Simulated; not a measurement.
# GaCu2, PBEsol with spin-orbit coupling: a self-consistent calculation at fixed positions

Program: an electronic-structure code (development build), plane waves with its own PAW datasets. The cell is a crystal's, with a point defect. It was generated, and needn't be a real material.

## Input

Lengths are in Å, energies in eV and positions fractional. Keys for the starting density, mixing and convergence are left out.

```yaml
crystal:
  lattice:
    - [2.129234, 3.748734, -0.000704]
    - [-2.133794, 3.751367, -0.005677]
    - [0.007701, -2.504613, 5.204577]
  atoms:
    - { symbol: Ga, position: [0.453715, 0.523577, 0.523003] }
    - { symbol: Cu, position: [0.146542, 0.223797, 0.554164], spin: 1, spin_axis: [0.00133, -0.43363, 0.90109] }
    - { symbol: Cu, position: [0.80918, 0.797523, 0.42979], spin: 1, spin_axis: [0.00133, -0.43363, 0.90109] }
kpoints:
  mp_grid: { grid: [5, 5, 4], shift: [0.5, 0.0, 0.5] }
magnetization:
  noncollinear: true
  spin_orbit: true
scf:
  occupations: { method: fermi_dirac, width: 0.1273 }
hamiltonian:
  pseudopotentials: { kind: paw_fr }
  xc: pbesol
basis:
  ecutwfc: 420
```

## Result

- Free energy: -16919.5395 eV per cell, -5639.8465 eV per atom (its zero depends on the PAW datasets)
- Energy extrapolated to zero smearing: -16919.4959 eV per cell
- Valence electrons: 51
- k-points at the start of the run: 100
- Spin: spinor wavefunctions, with every site's spin moment under 0.01 μB

Electrons near each atom are the smooth valence density's integral over a sphere (radii in Å: Ga 1.40, Cu 1.40). The spheres may overlap, only waves up to 11 Å⁻¹ are summed, and the values aren't ionic charges.

| Atom | Electrons |
|---|---|
| Ga 1 | 12.11 |
| Cu 2 | 18.54 |
| Cu 3 | 18.50 |

Long-wave Fourier components of the smooth valence density, as its integral over the cell times exp(-iG·r), in electrons:

| h k l | d, Å | Re | Im |
|---|---|---|---|
| 0 0 1 | 5.202 | -42.9 | 0.02 |
| 1 1 -1 | 3.648 | 3.86 | -2.52 |
| 0 1 0 | 3.605 | -2.57 | 0.96 |
| 1 0 0 | 3.605 | 5.79 | -0.72 |
| 1 1 0 | 3.378 | -12.9 | -0.21 |
| 0 1 -1 | 3.353 | -7.97 | 2.02 |
| 1 0 -1 | 3.345 | -15.1 | 1.93 |
| 1 1 -2 | 2.706 | 6.40 | 3.63 |
| 1 0 1 | 2.688 | 5.07 | 0.61 |
| 0 1 1 | 2.684 | 12.5 | -2.53 |
| 0 0 2 | 2.601 | 27.4 | -0.47 |
| 1 1 1 | 2.397 | 16.1 | 2.93 |
| 0 1 -2 | 2.391 | 13.7 | -4.75 |
| 1 0 -2 | 2.386 | 18.1 | -3.42 |

This state isn't known to be the ground state.
